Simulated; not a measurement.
# Ru5Dy, a composed functional: a self-consistent calculation at fixed positions

Program: an electronic-structure code (development build), plane waves with its own PAW datasets. The cell is a known structure type with other elements put in, at an estimated volume. It was generated, and needn't be a real material.

## Input

Lengths are in Å, energies in eV and positions fractional. Keys for the starting density, mixing and convergence are left out.

```yaml
crystal:
  lattice:
    - [5.217653, 0.0, 0.0]
    - [-2.608826, 4.518623, 0.0]
    - [0.0, 0.0, 4.253207]
  atoms:
    - { symbol: Ru, position: [0.5, 0.0, 0.5] }
    - { symbol: Ru, position: [0.5, 0.5, 0.5] }
    - { symbol: Ru, position: [0.0, 0.5, 0.5] }
    - { symbol: Dy, position: [0.0, 0.0, 0.0] }
    - { symbol: Ru, position: [0.3333, 0.6667, 0.0] }
    - { symbol: Ru, position: [0.6666, 0.3333, 0.0] }
kpoints:
  mp_grid: { grid: [4, 4, 4], shift: [0.0, 0.0, 0.0] }
magnetization:
  spin_polarized: false
scf:
  occupations: { method: methfessel_paxton, width: 0.0242 }
hamiltonian:
  pseudopotentials: { kind: paw }
  xc: { exchange: r2scan, correlation: pbesol }
basis:
  ecutwfc: 500
```

## Result

- Free energy: -40115.1838 eV per cell, -6685.8640 eV per atom (its zero depends on the PAW datasets)
- Energy extrapolated to zero smearing: -40115.1836 eV per cell
- Valence electrons: 100
- k-points at the start of the run: 36 (the crystal's symmetry wasn't imposed)
- Spin: not polarised

Electrons near each atom are the smooth valence density's integral over a sphere (radii in Å: Ru 1.40, Dy 1.40). The spheres may overlap, only waves up to 11 Å⁻¹ are summed, and the values aren't ionic charges.

| Atom | Electrons |
|---|---|
| Ru 1 | 15.39 |
| Ru 2 | 15.39 |
| Ru 3 | 15.39 |
| Dy 4 | 17.83 |
| Ru 5 | 15.35 |
| Ru 6 | 15.35 |

Long-wave Fourier components of the smooth valence density, as its integral over the cell times exp(-iG·r), in electrons:

| h k l | d, Å | Re | Im |
|---|---|---|---|
| 0 1 0 | 4.519 | -9.47 | 0.00 |
| 1 0 0 | 4.519 | -9.48 | 0.00 |
| 1 -1 0 | 4.519 | -9.48 | 0.00 |
| 0 0 1 | 4.253 | 3.13 | 0.00 |
| 0 1 1 | 3.097 | 12.8 | 0.00 |
| 0 1 -1 | 3.097 | 12.8 | 0.00 |
| 1 0 1 | 3.097 | 12.8 | 0.00 |
| 1 0 -1 | 3.097 | 12.8 | 0.00 |
| 1 -1 1 | 3.097 | 12.8 | 0.00 |
| 1 -1 -1 | 3.097 | 12.8 | 0.00 |
| 1 1 0 | 2.609 | 19.5 | 0.01 |
| 1 -2 0 | 2.609 | 19.5 | 0.01 |
| 2 -1 0 | 2.609 | 19.5 | 0.01 |
| 0 2 0 | 2.259 | 23.7 | 0.00 |

This state isn't known to be the ground state.
